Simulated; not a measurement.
# Sr4Mg8, LDA: a self-consistent calculation at fixed positions

Program: an electronic-structure code (development build), plane waves with its own PAW datasets. The cell matches entry 4311325 of the Crystallography Open Database, at 0.997 times its volume per atom.

## Input

Lengths are in Å, energies in eV and positions fractional. Keys for the starting density, mixing and convergence are left out.

```yaml
crystal:
  lattice:
    - [6.47810166, 0.0, 0.0]
    - [-3.23905083, 5.61020509, 0.0]
    - [0.0, 0.0, 10.44221471]
  atoms:
    - { symbol: Sr, position: [0.3333, 0.6667, 0.06071] }
    - { symbol: Sr, position: [0.6666, 0.3333, 0.56071] }
    - { symbol: Sr, position: [0.3333, 0.6667, 0.43929] }
    - { symbol: Sr, position: [0.6667, 0.3334, 0.93929] }
    - { symbol: Mg, position: [0.0, 0.0, 0.0] }
    - { symbol: Mg, position: [0.0, 0.0, 0.5] }
    - { symbol: Mg, position: [0.83317, 0.6663, 0.25] }
    - { symbol: Mg, position: [0.16687, 0.83317, 0.75] }
    - { symbol: Mg, position: [0.3337, 0.16687, 0.25] }
    - { symbol: Mg, position: [0.16683, 0.3337, 0.75] }
    - { symbol: Mg, position: [0.83313, 0.16683, 0.25] }
    - { symbol: Mg, position: [0.6663, 0.83313, 0.75] }
kpoints:
  mp_grid: { grid: [3, 3, 2], shift: [0.0, 0.0, 0.0] }
magnetization:
  spin_polarized: false
scf:
  occupations: { method: fermi_dirac, width: 0.0713 }
  lower_state_search: "off"
hamiltonian:
  pseudopotentials: { kind: paw }
  xc: lda
basis:
  ecutwfc: 420
```

## Result

- Free energy: -28991.4752 eV per cell, -2415.9563 eV per atom (its zero depends on the PAW datasets)
- Energy extrapolated to zero smearing: -28991.4179 eV per cell
- Valence electrons: 120
- k-points at the start of the run: 10
- Spin: not polarised

Electrons near each atom are the smooth valence density's integral over a sphere (radii in Å: Sr 1.40, Mg 1.40). The spheres may overlap, only waves up to 11 Å⁻¹ are summed, and the values aren't ionic charges.

| Atom | Electrons |
|---|---|
| Sr 1 | 8.01 |
| Sr 2 | 8.01 |
| Sr 3 | 8.01 |
| Sr 4 | 8.01 |
| Mg 5 | 8.84 |
| Mg 6 | 8.84 |
| Mg 7 | 8.85 |
| Mg 8 | 8.85 |
| Mg 9 | 8.85 |
| Mg 10 | 8.85 |
| Mg 11 | 8.85 |
| Mg 12 | 8.85 |

Long-wave Fourier components of the smooth valence density, as its integral over the cell times exp(-iG·r), in electrons:

| h k l | d, Å | Re | Im |
|---|---|---|---|
| 0 1 0 | 5.610 | 11.2 | 0.00 |
| 1 0 0 | 5.610 | 11.2 | 0.00 |
| 1 -1 0 | 5.610 | 11.2 | 0.00 |
| 0 0 2 | 5.221 | -13.5 | 0.00 |
| 0 1 1 | 4.942 | -5.72 | 0.00 |
| 0 1 -1 | 4.942 | 5.72 | 0.00 |
| 1 0 1 | 4.942 | 5.72 | 0.00 |
| 1 0 -1 | 4.942 | -5.72 | 0.00 |
| 1 -1 1 | 4.942 | -5.72 | 0.00 |
| 1 -1 -1 | 4.942 | 5.72 | 0.00 |
| 0 1 2 | 3.822 | -0.52 | 0.00 |
| 0 1 -2 | 3.822 | -0.52 | 0.00 |
| 1 0 2 | 3.822 | -0.52 | 0.00 |
| 1 0 -2 | 3.822 | -0.52 | 0.00 |

This state isn't known to be the ground state.
